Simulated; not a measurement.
# Pr4Pb2Zn10, PBE: a self-consistent calculation at fixed positions

Program: an electronic-structure code (development build), plane waves with its own PAW datasets. The cell is disordered. It was generated, and needn't be a real material.

## Input

Lengths are in Å, energies in eV and positions fractional. Keys for the starting density, mixing and convergence are left out.

```yaml
crystal:
  lattice:
    - [6.482178, -0.988104, -1.146218]
    - [-0.575603, 6.860621, -1.274238]
    - [-0.659629, 0.760908, 7.785146]
  atoms:
    - { symbol: Pr, position: [0.774993, 0.773143, 0.208582] }
    - { symbol: Pr, position: [0.231995, 0.055354, 0.498903] }
    - { symbol: Pr, position: [0.595878, 0.488096, 0.498824] }
    - { symbol: Pr, position: [0.066675, 0.423523, 0.275128] }
    - { symbol: Pb, position: [0.599062, 0.796275, 0.804148] }
    - { symbol: Pb, position: [0.33391, 0.988836, 0.005721] }
    - { symbol: Zn, position: [0.367667, 0.786137, 0.273071] }
    - { symbol: Zn, position: [0.187452, 0.679614, 0.647302] }
    - { symbol: Zn, position: [0.045982, 0.231649, 0.905741] }
    - { symbol: Zn, position: [0.331739, 0.525575, 0.930011] }
    - { symbol: Zn, position: [0.987794, 0.708959, 0.928963] }
    - { symbol: Zn, position: [0.672271, 0.432104, 0.933891] }
    - { symbol: Zn, position: [0.952444, 0.291522, 0.590674] }
    - { symbol: Zn, position: [0.735445, 0.117939, 0.031013] }
    - { symbol: Zn, position: [0.826666, 0.912787, 0.586984] }
    - { symbol: Zn, position: [0.670811, 0.157163, 0.718827] }
kpoints:
  mp_grid: { grid: [3, 3, 3], shift: [0.5, 0.5, 0.5] }
magnetization:
  spin_polarized: false
scf:
  occupations: { method: fermi_dirac }
  lower_state_search: "off"
hamiltonian:
  pseudopotentials: { kind: paw }
  xc: pbe
basis:
  ecutwfc: 420
```

## Result

- Free energy: -84735.8063 eV per cell, -5295.9879 eV per atom (its zero depends on the PAW datasets)
- Energy extrapolated to zero smearing: -84734.9024 eV per cell
- Valence electrons: 200
- k-points at the start of the run: 14
- Spin: not polarised

Electrons near each atom are the smooth valence density's integral over a sphere (radii in Å: Pr 1.40, Pb 1.40, Zn 1.40). The spheres may overlap, only waves up to 11 Å⁻¹ are summed, and the values aren't ionic charges.

| Atom | Electrons |
|---|---|
| Pr 1 | 10.55 |
| Pr 2 | 10.49 |
| Pr 3 | 10.50 |
| Pr 4 | 10.51 |
| Pb 5 | 12.44 |
| Pb 6 | 12.21 |
| Zn 7 | 11.33 |
| Zn 8 | 11.27 |
| Zn 9 | 11.40 |
| Zn 10 | 11.31 |
| Zn 11 | 11.32 |
| Zn 12 | 11.45 |
| Zn 13 | 11.46 |
| Zn 14 | 11.64 |
| Zn 15 | 11.42 |
| Zn 16 | 11.71 |

Long-wave Fourier components of the smooth valence density, as its integral over the cell times exp(-iG·r), in electrons:

| h k l | d, Å | Re | Im |
|---|---|---|---|
| 0 0 1 | 7.493 | 16.7 | 28.3 |
| 0 1 0 | 6.803 | 3.07 | 9.75 |
| 1 0 0 | 6.252 | 5.13 | 11.4 |
| 1 0 -1 | 5.673 | 5.04 | 2.42 |
| 0 1 -1 | 5.423 | -11.4 | -1.45 |
| 1 -1 0 | 5.223 | -15.3 | 20.9 |
| 0 1 1 | 4.723 | 7.41 | 2.35 |
| 1 -1 -1 | 4.585 | -1.56 | 1.37 |
| 1 0 1 | 4.236 | -20.3 | 4.74 |
| 1 1 0 | 4.162 | 8.58 | -7.88 |
| 1 1 -1 | 4.159 | 8.87 | -8.31 |
| 1 -1 1 | 4.036 | -12.7 | -4.31 |
| 0 0 2 | 3.746 | 22.0 | 3.55 |
| 1 0 -2 | 3.722 | -6.70 | 5.71 |

This state isn't known to be the ground state.
